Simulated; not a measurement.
# Cu2CaS2, a composed functional: a self-consistent calculation at fixed positions

Program: an electronic-structure code (development build), plane waves with its own PAW datasets. The cell is strained, with displaced atoms. It was generated, and needn't be a real material.

## Input

Lengths are in Å, energies in eV and positions fractional. Keys for the starting density, mixing and convergence are left out.

```yaml
crystal:
  lattice:
    - [1.986388, 3.443505, 0.035353]
    - [-1.90266, 3.395165, 0.013248]
    - [0.036596, 0.046456, 6.637095]
  atoms:
    - { symbol: Cu, position: [0.343664, 0.34615, 0.349855], spin: 1.0 }
    - { symbol: Cu, position: [0.689177, 0.670457, 0.646461], spin: 1.0 }
    - { symbol: Ca, position: [0.065933, 0.996647, 0.992041], spin: 0.0 }
    - { symbol: S, position: [0.382372, 0.296156, 0.693902], spin: 0.0 }
    - { symbol: S, position: [0.710152, 0.61485, 0.258573], spin: 0.0 }
kpoints:
  mp_grid: { grid: [3, 3, 2], shift: [0, 0, 0] }
magnetization:
  spin_polarized: true
scf:
  occupations: { method: fermi_dirac }
hamiltonian:
  pseudopotentials: { kind: paw }
  xc: { exchange: pbesol, correlation: pbesol, exx: { coeff: 0.135 } }
basis:
  ecutwfc: 420
```

## Result

The hybrid ran on the mesh above. Its free energy and density were then corrected to a 5×5×3 mesh, by adding the change that a PBEsol run showed between the two meshes.

- Free energy: -16766.3924 eV per cell, -3353.2785 eV per atom (its zero depends on the PAW datasets)
- Valence electrons: 60
- k-points at the start of the run: 10
- Spin: collinear, with every site's spin moment under 0.01 μB

Electrons near each atom are the smooth valence density's integral over a sphere (radii in Å: Cu 1.40, Ca 1.40, S 1.32). The spheres may overlap, only waves up to 11 Å⁻¹ are summed, and the values aren't ionic charges.

| Atom | Electrons |
|---|---|
| Cu 1 | 18.80 |
| Cu 2 | 18.83 |
| Ca 3 | 8.46 |
| S 4 | 5.59 |
| S 5 | 5.50 |

Long-wave Fourier components of the smooth valence density, as its integral over the cell times exp(-iG·r), in electrons:

| h k l | d, Å | Re | Im |
|---|---|---|---|
| 0 0 1 | 6.636 | -14.8 | -0.14 |
| 1 1 0 | 3.418 | -12.6 | 0.04 |
| 1 0 0 | 3.416 | -11.8 | -0.06 |
| 0 1 0 | 3.345 | -13.1 | 0.04 |
| 0 0 2 | 3.318 | -8.28 | -1.29 |
| 1 0 1 | 3.058 | -2.30 | -1.57 |
| 1 1 1 | 3.056 | 30.0 | -6.77 |
| 1 1 -1 | 3.022 | -1.08 | -1.37 |
| 1 0 -1 | 3.017 | 30.1 | -4.10 |
| 0 1 -1 | 2.990 | 30.8 | -2.52 |
| 0 1 1 | 2.984 | -0.91 | 2.88 |
| 1 0 2 | 2.400 | 30.2 | -3.42 |
| 1 1 2 | 2.398 | -10.8 | 1.70 |
| 1 1 -2 | 2.365 | 28.8 | -6.61 |

This state isn't known to be the ground state.
